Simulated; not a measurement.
# Li2ZrTeN6, r2SCAN: a self-consistent calculation at fixed positions

Program: an electronic-structure code (development build), plane waves with its own PAW datasets. The cell is a known structure type with other elements put in, at an estimated volume. It was generated, and needn't be a real material.

## Input

Lengths are in Å, energies in eV and positions fractional. Keys for the starting density, mixing and convergence are left out.

```yaml
crystal:
  lattice:
    - [5.257547, 0.0, 0.0]
    - [-2.628774, 4.553176, 0.0]
    - [-2.628774, 1.517725, 4.692015]
  atoms:
    - { symbol: Li, position: [0.29, 0.71, 0.87] }
    - { symbol: Li, position: [0.76, 0.24, 0.28] }
    - { symbol: Zr, position: [0.993, 0.007, 0.979] }
    - { symbol: Te, position: [0.5, 0.5, 0.5] }
    - { symbol: "N", position: [0.126, 0.278, 0.231] }
    - { symbol: "N", position: [0.722, 0.617, 0.231] }
    - { symbol: "N", position: [0.383, 0.874, 0.231] }
    - { symbol: "N", position: [0.228, 0.386, 0.728] }
    - { symbol: "N", position: [0.614, 0.114, 0.728] }
    - { symbol: "N", position: [0.886, 0.772, 0.728] }
kpoints:
  mp_grid: { grid: [4, 4, 4], shift: [0.0, 0.0, 0.5] }
magnetization:
  spin_polarized: false
scf:
  occupations: { method: fermi_dirac }
  lower_state_search: "off"
hamiltonian:
  pseudopotentials: { kind: paw }
  xc: r2scan
basis:
  ecutwfc: 500
```

## Result

- Free energy: -13900.7828 eV per cell, -1390.0783 eV per atom (its zero depends on the PAW datasets)
- Energy extrapolated to zero smearing: -13900.6039 eV per cell
- Valence electrons: 64
- k-points at the start of the run: 12
- Spin: not polarised

Electrons near each atom are the smooth valence density's integral over a sphere (radii in Å: Li 1.40, Zr 1.40, Te 1.40, N 1.02). The spheres may overlap, only waves up to 11 Å⁻¹ are summed, and the values aren't ionic charges.

| Atom | Electrons |
|---|---|
| Li 1 | 3.47 |
| Li 2 | 3.45 |
| Zr 3 | 10.88 |
| Te 4 | 14.86 |
| N 5 | 4.78 |
| N 6 | 4.78 |
| N 7 | 4.78 |
| N 8 | 4.81 |
| N 9 | 4.81 |
| N 10 | 4.81 |

Long-wave Fourier components of the smooth valence density, as its integral over the cell times exp(-iG·r), in electrons:

| h k l | d, Å | Re | Im |
|---|---|---|---|
| 0 0 1 | 4.692 | -2.79 | 0.54 |
| 0 1 0 | 4.332 | -4.28 | -0.09 |
| 1 -1 -1 | 4.332 | -4.28 | -0.09 |
| 1 0 0 | 4.332 | -4.28 | 0.09 |
| 1 0 -1 | 3.823 | 17.0 | -3.71 |
| 0 1 1 | 3.823 | 17.0 | 3.71 |
| 1 -1 0 | 3.823 | 17.0 | 3.71 |
| 0 1 -1 | 2.784 | 14.3 | 0.16 |
| 1 -1 -2 | 2.784 | 14.3 | 0.16 |
| 1 0 1 | 2.784 | 14.3 | -0.16 |
| 1 1 0 | 2.629 | 8.14 | 0.21 |
| 2 -1 -1 | 2.629 | 8.14 | -0.21 |
| 1 -2 -1 | 2.629 | 8.14 | 0.21 |
| 0 1 2 | 2.394 | -4.03 | 1.88 |

This state isn't known to be the ground state.
